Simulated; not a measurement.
# BrSr2Rb, PBE: a self-consistent calculation at fixed positions

Program: an electronic-structure code (development build), plane waves with its own PAW datasets. The cell is a known structure type with other elements put in, then strained and with its atoms displaced. It was generated, and needn't be a real material.

## Input

Lengths are in Å, energies in eV and positions fractional. Keys for the starting density, mixing and convergence are left out.

```yaml
crystal:
  lattice:
    - [2.264177, 3.592686, -0.070783]
    - [-2.099137, 3.497401, 0.045416]
    - [-2.377394, 1.105898, 8.531213]
  atoms:
    - { symbol: Br, position: [0.020143, 0.987104, 0.004149] }
    - { symbol: Sr, position: [0.307603, 0.436703, 0.829556] }
    - { symbol: Sr, position: [0.695461, 0.574178, 0.166786] }
    - { symbol: Rb, position: [0.518914, 0.98879, 0.499074] }
kpoints:
  mp_grid: { grid: [5, 5, 2], shift: [0.0, 0.5, 0.0] }
magnetization:
  spin_polarized: false
scf:
  occupations: { method: fermi_dirac }
  lower_state_search: "off"
hamiltonian:
  pseudopotentials: { kind: paw }
  xc: pbe
basis:
  ecutwfc: 420
```

## Result

- Free energy: -13139.0501 eV per cell, -3284.7625 eV per atom (its zero depends on the PAW datasets)
- Energy extrapolated to zero smearing: -13138.9988 eV per cell
- Valence electrons: 36
- k-points at the start of the run: 26
- Spin: not polarised

Electrons near each atom are the smooth valence density's integral over a sphere (radii in Å: Br 1.40, Sr 1.40, Rb 1.40). The spheres may overlap, only waves up to 11 Å⁻¹ are summed, and the values aren't ionic charges.

| Atom | Electrons |
|---|---|
| Br 1 | 6.35 |
| Sr 2 | 8.20 |
| Sr 3 | 8.23 |
| Rb 4 | 7.50 |

Long-wave Fourier components of the smooth valence density, as its integral over the cell times exp(-iG·r), in electrons:

| h k l | d, Å | Re | Im |
|---|---|---|---|
| 0 0 1 | 8.468 | 6.97 | -0.11 |
| 0 0 2 | 4.234 | 3.52 | -0.32 |
| 1 0 0 | 3.719 | -5.32 | 0.17 |
| 1 0 -1 | 3.678 | -2.31 | -0.79 |
| 0 1 1 | 3.623 | -2.23 | -0.14 |
| 1 1 0 | 3.511 | -2.25 | 0.10 |
| 0 1 0 | 3.460 | -1.29 | 0.98 |
| 1 1 1 | 3.408 | -1.29 | -0.16 |
| 0 1 2 | 3.215 | 15.8 | 0.37 |
| 1 0 1 | 3.185 | 13.7 | -0.95 |
| 1 0 -2 | 3.110 | -7.26 | 0.52 |
| 1 1 -1 | 3.100 | 15.1 | -0.73 |
| 0 1 -1 | 2.902 | -8.49 | 0.37 |
| 1 1 2 | 2.899 | -8.48 | 0.03 |

This state isn't known to be the ground state.
